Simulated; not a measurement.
# Ca4Mg8Sb8Co, r2SCAN: a self-consistent calculation at fixed positions

Program: an electronic-structure code (development build), plane waves with its own PAW datasets. The cell is a crystal's, with a point defect. It was generated, and needn't be a real material.

## Input

Lengths are in Å, energies in eV and positions fractional. Keys for the starting density, mixing and convergence are left out.

```yaml
crystal:
  lattice:
    - [9.093234, -0.016659, -0.06336]
    - [-4.561044, 7.89023, 0.019723]
    - [-0.051531, -0.011229, 7.352922]
  atoms:
    - { symbol: Ca, position: [0.956461, 0.95936, 0.995833], spin: 0.0 }
    - { symbol: Ca, position: [0.967534, 0.490768, 0.987538], spin: 0.0 }
    - { symbol: Ca, position: [0.512339, 0.008815, 0.970956], spin: 0.0 }
    - { symbol: Ca, position: [0.509416, 0.473248, 0.000691], spin: 0.0 }
    - { symbol: Mg, position: [0.165082, 0.310199, 0.61926], spin: 0.0 }
    - { symbol: Mg, position: [0.174543, 0.843244, 0.650731], spin: 0.0 }
    - { symbol: Mg, position: [0.684031, 0.343366, 0.631089], spin: 0.0 }
    - { symbol: Mg, position: [0.654971, 0.817155, 0.616378], spin: 0.0 }
    - { symbol: Mg, position: [0.318534, 0.190074, 0.364249], spin: 0.0 }
    - { symbol: Mg, position: [0.348986, 0.683162, 0.35931], spin: 0.0 }
    - { symbol: Mg, position: [0.81933, 0.178698, 0.404508], spin: 0.0 }
    - { symbol: Mg, position: [0.825413, 0.671859, 0.376111], spin: 0.0 }
    - { symbol: Sb, position: [0.178004, 0.342874, 0.252265], spin: 0.0 }
    - { symbol: Sb, position: [0.160758, 0.844916, 0.225536], spin: 0.0 }
    - { symbol: Sb, position: [0.680446, 0.348238, 0.219027], spin: 0.0 }
    - { symbol: Sb, position: [0.646008, 0.819774, 0.224079], spin: 0.0 }
    - { symbol: Sb, position: [0.32221, 0.154452, 0.773982], spin: 0.0 }
    - { symbol: Sb, position: [0.317102, 0.651521, 0.716469], spin: 0.0 }
    - { symbol: Sb, position: [0.820398, 0.146705, 0.750921], spin: 0.0 }
    - { symbol: Sb, position: [0.810529, 0.62917, 0.73989], spin: 0.0 }
    - { symbol: Co, position: [0.526618, 0.975443, 0.498905], spin: 3.0 }
kpoints:
  mp_grid: { grid: [3, 3, 3], shift: [0.0, 0.5, 0.0] }
magnetization:
  spin_polarized: true
scf:
  occupations: { method: fermi_dirac }
hamiltonian:
  pseudopotentials: { kind: paw }
  xc: r2scan
basis:
  ecutwfc: 500
```

## Result

- Free energy: -79833.8172 eV per cell, -3801.6103 eV per atom (its zero depends on the PAW datasets)
- Energy extrapolated to zero smearing: -79833.7649 eV per cell
- Valence electrons: 257
- k-points at the start of the run: 14
- Spin: collinear

Electrons near each atom are the smooth valence density's integral over a sphere (radii in Å: Ca 1.40, Mg 1.40, Sb 1.40, Co 1.39). The spheres may overlap, only waves up to 11 Å⁻¹ are summed, and the values aren't ionic charges. The spin moments are the program's own, from other spheres that don't overlap.

| Atom | Electrons | Spin moment, μB |
|---|---|---|
| Ca 1 | 8.43 | 0.01 |
| Ca 2 | 8.45 | 0.01 |
| Ca 3 | 8.43 | 0.00 |
| Ca 4 | 8.48 | 0.01 |
| Mg 5 | 9.02 | 0.01 |
| Mg 6 | 8.98 | 0.00 |
| Mg 7 | 9.13 | 0.00 |
| Mg 8 | 9.10 | -0.01 |
| Mg 9 | 9.02 | 0.00 |
| Mg 10 | 9.20 | 0.00 |
| Mg 11 | 9.10 | 0.00 |
| Mg 12 | 8.99 | 0.00 |
| Sb 13 | 13.39 | 0.00 |
| Sb 14 | 13.26 | 0.02 |
| Sb 15 | 13.39 | 0.02 |
| Sb 16 | 13.37 | 0.01 |
| Sb 17 | 13.38 | 0.01 |
| Sb 18 | 13.36 | 0.01 |
| Sb 19 | 13.42 | 0.01 |
| Sb 20 | 13.49 | 0.00 |
| Co 21 | 16.33 | 1.80 |

Long-wave Fourier components of the smooth valence density, as the integral over the cell of the density times exp(-iG·r), in electrons:

| h k l | d, Å | Re | Im |
|---|---|---|---|
| 1 -1 0 | 7.889 | -13.1 | 1.47 |
| 0 1 0 | 7.882 | 12.1 | 1.78 |
| 1 0 0 | 7.864 | -19.1 | 8.26 |
| 0 0 1 | 7.352 | -27.3 | 3.25 |
| 1 0 -1 | 5.407 | 16.2 | -0.23 |
| 1 -1 -1 | 5.407 | 11.6 | -9.91 |
| 0 1 -1 | 5.385 | -14.3 | -6.61 |
| 0 1 1 | 5.368 | -8.65 | -0.08 |
| 1 -1 1 | 5.350 | 15.6 | -20.3 |
| 1 0 1 | 5.334 | 11.1 | 3.38 |
| 1 -2 0 | 4.557 | -12.0 | 12.0 |
| 2 -1 0 | 4.546 | 14.1 | -17.9 |
| 1 1 0 | 4.542 | -14.9 | -7.38 |
| 2 -2 0 | 3.944 | -32.8 | -11.1 |

This state isn't known to be the ground state.
